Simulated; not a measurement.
# La2Se2O2, PBE: a self-consistent calculation at fixed positions

Program: an electronic-structure code (development build), plane waves with its own PAW datasets. The cell is a known structure type with other elements put in, then strained and with its atoms displaced. It was generated, and needn't be a real material.

## Input

Lengths are in Å, energies in eV and positions fractional. Keys for the starting density, mixing and convergence are left out.

```yaml
crystal:
  lattice:
    - [2.228566, 3.867009, 0.029385]
    - [-2.241863, 3.874686, 0.031721]
    - [0.000547, -2.521896, 7.472283]
  atoms:
    - { symbol: La, position: [0.273954, 0.247374, 0.719683] }
    - { symbol: La, position: [0.830511, 0.696423, 0.299437] }
    - { symbol: Se, position: [0.354636, 0.375751, 0.088105] }
    - { symbol: Se, position: [0.681343, 0.605114, 0.903167] }
    - { symbol: O, position: [0.081766, 0.134421, 0.370524] }
    - { symbol: O, position: [0.876642, 0.849195, 0.630748] }
kpoints:
  mp_grid: { grid: [5, 5, 3], shift: [0.5, 0.0, 0.0] }
magnetization:
  spin_polarized: false
scf:
  occupations: { method: fermi_dirac }
  lower_state_search: "off"
hamiltonian:
  pseudopotentials: { kind: paw }
  xc: pbe
basis:
  ecutwfc: 420
```

## Result

- Free energy: -24579.7326 eV per cell, -4096.6221 eV per atom (its zero depends on the PAW datasets)
- Energy extrapolated to zero smearing: -24579.6488 eV per cell
- Valence electrons: 66
- k-points at the start of the run: 38
- Spin: not polarised

Electrons near each atom are the smooth valence density's integral over a sphere (radii in Å: La 1.40, Se 1.40, O 0.95). The spheres may overlap, only waves up to 11 Å⁻¹ are summed, and the values aren't ionic charges.

| Atom | Electrons |
|---|---|
| La 1 | 8.24 |
| La 2 | 8.25 |
| Se 3 | 15.10 |
| Se 4 | 15.10 |
| O 5 | 5.56 |
| O 6 | 5.55 |

Long-wave Fourier components of the smooth valence density, as its integral over the cell times exp(-iG·r), in electrons:

| h k l | d, Å | Re | Im |
|---|---|---|---|
| 0 0 1 | 7.492 | 12.5 | 0.99 |
| 0 1 0 | 3.826 | -14.0 | -1.12 |
| 1 0 0 | 3.814 | -2.66 | 1.91 |
| 1 1 -1 | 3.804 | -7.19 | 2.51 |
| 0 0 2 | 3.746 | -0.56 | 1.73 |
| 1 1 0 | 3.677 | -14.7 | 1.89 |
| 0 1 -1 | 3.655 | -14.7 | -2.44 |
| 1 0 -1 | 3.647 | -10.5 | 2.53 |
| 0 1 1 | 3.204 | -23.0 | -1.38 |
| 1 0 1 | 3.195 | -22.3 | -2.59 |
| 1 1 -2 | 3.164 | -23.3 | 0.31 |
| 1 1 1 | 2.956 | 3.88 | -1.83 |
| 0 1 -2 | 2.923 | 3.80 | 0.98 |
| 1 0 -2 | 2.921 | 8.87 | -3.33 |

This state isn't known to be the ground state.
